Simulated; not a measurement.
# CsTa3O10Ca2, r2SCAN: a self-consistent calculation at fixed positions

Program: an electronic-structure code (development build), plane waves with its own PAW datasets. The cell is strained, with displaced atoms. It was generated, and needn't be a real material.

## Input

Lengths are in Å, energies in eV and positions fractional. Keys for the starting density, mixing and convergence are left out.

```yaml
crystal:
  lattice:
    - [4.10303967, 0.07070372, -0.01893232]
    - [0.07070372, 3.92394889, -0.06113371]
    - [-0.07470183, -0.24121713, 15.37291669]
  atoms:
    - { symbol: Cs, position: [0.49856688, 0.51671467, 0.49908116] }
    - { symbol: Ta, position: [0.99285731, 0.01358437, 0.99190168] }
    - { symbol: Ta, position: [0.97721729, 0.00400311, 0.27858299] }
    - { symbol: Ta, position: [0.00935865, 0.02592961, 0.72674431] }
    - { symbol: O, position: [0.00251439, 0.50831894, 0.24374236] }
    - { symbol: O, position: [0.47619965, 0.01198484, 0.25897796] }
    - { symbol: O, position: [0.98194949, 0.51652198, 0.7483973] }
    - { symbol: O, position: [0.50980602, 0.99288365, 0.73903874] }
    - { symbol: O, position: [0.04040198, 0.9586992, 0.12107077] }
    - { symbol: O, position: [0.018302, 0.98442541, 0.87313056] }
    - { symbol: O, position: [0.99820048, 0.97232386, 0.37832943] }
    - { symbol: O, position: [0.96397719, 0.02037531, 0.61957458] }
    - { symbol: Ca, position: [0.50477641, 0.50001844, 0.15508761] }
    - { symbol: Ca, position: [0.49903607, 0.47415984, 0.84726196] }
    - { symbol: O, position: [0.97795201, 0.49161187, 0.00407495] }
    - { symbol: O, position: [0.47129117, 0.02158756, 0.00072089] }
kpoints:
  mp_grid: { grid: [5, 5, 2], shift: [0.0, 0.0, 0.0] }
magnetization:
  spin_polarized: false
scf:
  occupations: { method: fermi_dirac }
  lower_state_search: "off"
hamiltonian:
  pseudopotentials: { kind: paw }
  xc: r2scan
basis:
  ecutwfc: 500
```

## Result

- Free energy: -44868.3363 eV per cell, -2804.2710 eV per atom (its zero depends on the PAW datasets)
- Energy extrapolated to zero smearing: -44868.3361 eV per cell
- Valence electrons: 128
- k-points at the start of the run: 26
- Spin: not polarised

Electrons near each atom are the smooth valence density's integral over a sphere (radii in Å: Cs 1.40, Ta 1.40, O 0.95, Ca 1.40). The spheres may overlap, only waves up to 11 Å⁻¹ are summed, and the values aren't ionic charges.

| Atom | Electrons |
|---|---|
| Cs 1 | 6.67 |
| Ta 2 | 12.09 |
| Ta 3 | 12.78 |
| Ta 4 | 12.40 |
| O 5 | 5.81 |
| O 6 | 5.77 |
| O 7 | 5.84 |
| O 8 | 5.77 |
| O 9 | 5.72 |
| O 10 | 5.86 |
| O 11 | 6.14 |
| O 12 | 5.92 |
| Ca 13 | 8.34 |
| Ca 14 | 8.32 |
| O 15 | 5.83 |
| O 16 | 5.76 |

Long-wave Fourier components of the smooth valence density, as its integral over the cell times exp(-iG·r), in electrons:

| h k l | d, Å | Re | Im |
|---|---|---|---|
| 0 0 1 | 15.367 | 22.1 | 0.44 |
| 0 0 2 | 7.683 | -19.9 | 0.81 |
| 0 0 3 | 5.122 | 10.1 | 0.47 |
| 1 0 0 | 4.101 | 27.7 | 0.33 |
| 1 0 -1 | 3.971 | 4.36 | -2.65 |
| 1 0 1 | 3.954 | 1.96 | -1.65 |
| 0 1 0 | 3.921 | 27.2 | -1.11 |
| 0 0 4 | 3.842 | 25.1 | 0.80 |
| 0 1 -1 | 3.828 | -1.50 | -2.20 |
| 0 1 1 | 3.771 | 3.98 | -0.53 |
| 1 0 -2 | 3.631 | -5.97 | -1.34 |
| 1 0 2 | 3.605 | -5.47 | 0.17 |
| 0 1 -2 | 3.537 | -5.60 | -1.97 |
| 0 1 2 | 3.449 | -5.16 | 1.82 |

This state isn't known to be the ground state.
